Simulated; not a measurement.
# Pd3Tm, a composed functional: a self-consistent calculation at fixed positions

Program: an electronic-structure code (development build), plane waves with its own PAW datasets. The cell is strained, with displaced atoms. It was generated, and needn't be a real material.

## Input

Lengths are in Å, energies in eV and positions fractional. Keys for the starting density, mixing and convergence are left out.

```yaml
crystal:
  lattice:
    - [4.198183, -0.003573, -0.031456]
    - [-0.003573, 4.051213, 0.026194]
    - [-0.031456, 0.026194, 4.107559]
  atoms:
    - { symbol: Pd, position: [0.92111, 0.486185, 0.4729] }
    - { symbol: Pd, position: [0.472128, 0.976526, 0.502432] }
    - { symbol: Pd, position: [0.507627, 0.465852, 0.99853] }
    - { symbol: Tm, position: [0.022878, 0.010337, 0.01188] }
kpoints:
  mp_grid: { grid: [4, 5, 5], shift: [0.0, 0.0, 0.5] }
magnetization:
  spin_polarized: false
scf:
  occupations: { method: fermi_dirac }
  lower_state_search: "off"
hamiltonian:
  pseudopotentials: { kind: paw }
  xc: { exchange: { slater: 0.63, pbe: 0.37 }, correlation: lyp }
basis:
  ecutwfc: 420
```

## Result

- Free energy: -33277.9901 eV per cell, -8319.4975 eV per atom (its zero depends on the PAW datasets)
- Energy extrapolated to zero smearing: -33277.7349 eV per cell
- Valence electrons: 77
- k-points at the start of the run: 51
- Spin: not polarised

Electrons near each atom are the smooth valence density's integral over a sphere (radii in Å: Pd 1.40, Tm 1.40). The spheres may overlap, only waves up to 11 Å⁻¹ are summed, and the values aren't ionic charges.

| Atom | Electrons |
|---|---|
| Pd 1 | 17.34 |
| Pd 2 | 17.32 |
| Pd 3 | 17.35 |
| Tm 4 | 21.04 |

Long-wave Fourier components of the smooth valence density, as its integral over the cell times exp(-iG·r), in electrons:

| h k l | d, Å | Re | Im |
|---|---|---|---|
| 1 0 0 | 4.198 | 2.49 | 2.32 |
| 0 0 1 | 4.107 | 4.29 | -3.43 |
| 0 1 0 | 4.051 | 4.33 | -3.35 |
| 1 0 -1 | 2.958 | 4.47 | -1.90 |
| 1 -1 0 | 2.917 | 4.60 | -9.02 |
| 1 0 1 | 2.914 | 6.01 | -8.12 |
| 1 1 0 | 2.913 | 6.07 | -11.2 |
| 0 1 1 | 2.903 | 3.96 | -3.28 |
| 0 1 -1 | 2.866 | 4.44 | -4.90 |
| 1 -1 -1 | 2.401 | 41.1 | 0.03 |
| 1 1 -1 | 2.377 | 39.7 | 6.45 |
| 1 1 1 | 2.374 | 37.6 | 7.02 |
| 1 -1 1 | 2.357 | 38.9 | 0.80 |
| 2 0 0 | 2.099 | 31.2 | 5.20 |

This state isn't known to be the ground state.
